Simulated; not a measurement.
# Ba2Sb2Li2, r2SCAN: a self-consistent calculation at fixed positions

Program: an electronic-structure code (development build), plane waves with its own PAW datasets. The cell is a slab in vacuum. It was generated, and needn't be a real material.

## Input

Lengths are in Å, energies in eV and positions fractional. Keys for the starting density, mixing and convergence are left out.

```yaml
crystal:
  lattice:
    - [9.168155, 0.0, 0.0]
    - [-0.106386, 4.978575, 0.0]
    - [0.0, 0.0, 17.146348]
  atoms:
    - { symbol: Ba, position: [0.003288, 0.77978, 0.132467] }
    - { symbol: Ba, position: [0.488477, 0.749367, 0.129117] }
    - { symbol: Sb, position: [0.277341, 0.237339, 0.217228] }
    - { symbol: Sb, position: [0.747227, 0.263119, 0.047531] }
    - { symbol: Li, position: [0.221845, 0.259498, 0.046031] }
    - { symbol: Li, position: [0.763117, 0.26307, 0.209229] }
kpoints:
  mp_grid: { grid: [2, 4, 1], shift: [0.5, 0.0, 0.0] }
magnetization:
  spin_polarized: false
scf:
  occupations: { method: fermi_dirac }
  lower_state_search: "off"
hamiltonian:
  pseudopotentials: { kind: paw }
  xc: r2scan
basis:
  ecutwfc: 500
```

## Result

- Free energy: -25338.4644 eV per cell, -4223.0774 eV per atom (its zero depends on the PAW datasets)
- Energy extrapolated to zero smearing: -25338.3998 eV per cell
- Valence electrons: 56
- k-points at the start of the run: 4
- Spin: not polarised

Electrons near each atom are the smooth valence density's integral over a sphere (radii in Å: Ba 1.40, Sb 1.40, Li 1.40). The spheres may overlap, only waves up to 11 Å⁻¹ are summed, and the values aren't ionic charges.

| Atom | Electrons |
|---|---|
| Ba 1 | 7.32 |
| Ba 2 | 7.33 |
| Sb 3 | 13.04 |
| Sb 4 | 13.02 |
| Li 5 | 2.36 |
| Li 6 | 2.41 |

Long-wave Fourier components of the smooth valence density, as the integral over the cell of the density times exp(-iG·r), in electrons:

| h k l | d, Å | Re | Im |
|---|---|---|---|
| 0 0 1 | 17.146 | 33.7 | -36.4 |
| 1 0 0 | 9.166 | -1.98 | -0.57 |
| 0 0 2 | 8.573 | -2.58 | -33.3 |
| 1 0 1 | 8.084 | -8.72 | 10.4 |
| 1 0 -1 | 8.084 | 8.07 | 6.50 |
| 1 0 2 | 6.261 | 3.23 | 19.8 |
| 1 0 -2 | 6.261 | 0.34 | 18.4 |
| 0 0 3 | 5.715 | -10.9 | -8.77 |
| 0 1 0 | 4.979 | 0.79 | -16.6 |
| 1 0 3 | 4.850 | 16.6 | 10.6 |
| 1 0 -3 | 4.850 | -14.7 | 13.4 |
| 0 1 1 | 4.781 | -9.49 | -9.73 |
| 0 1 -1 | 4.781 | 9.14 | -7.23 |
| 2 0 0 | 4.583 | -15.3 | 3.75 |

This state isn't known to be the ground state.
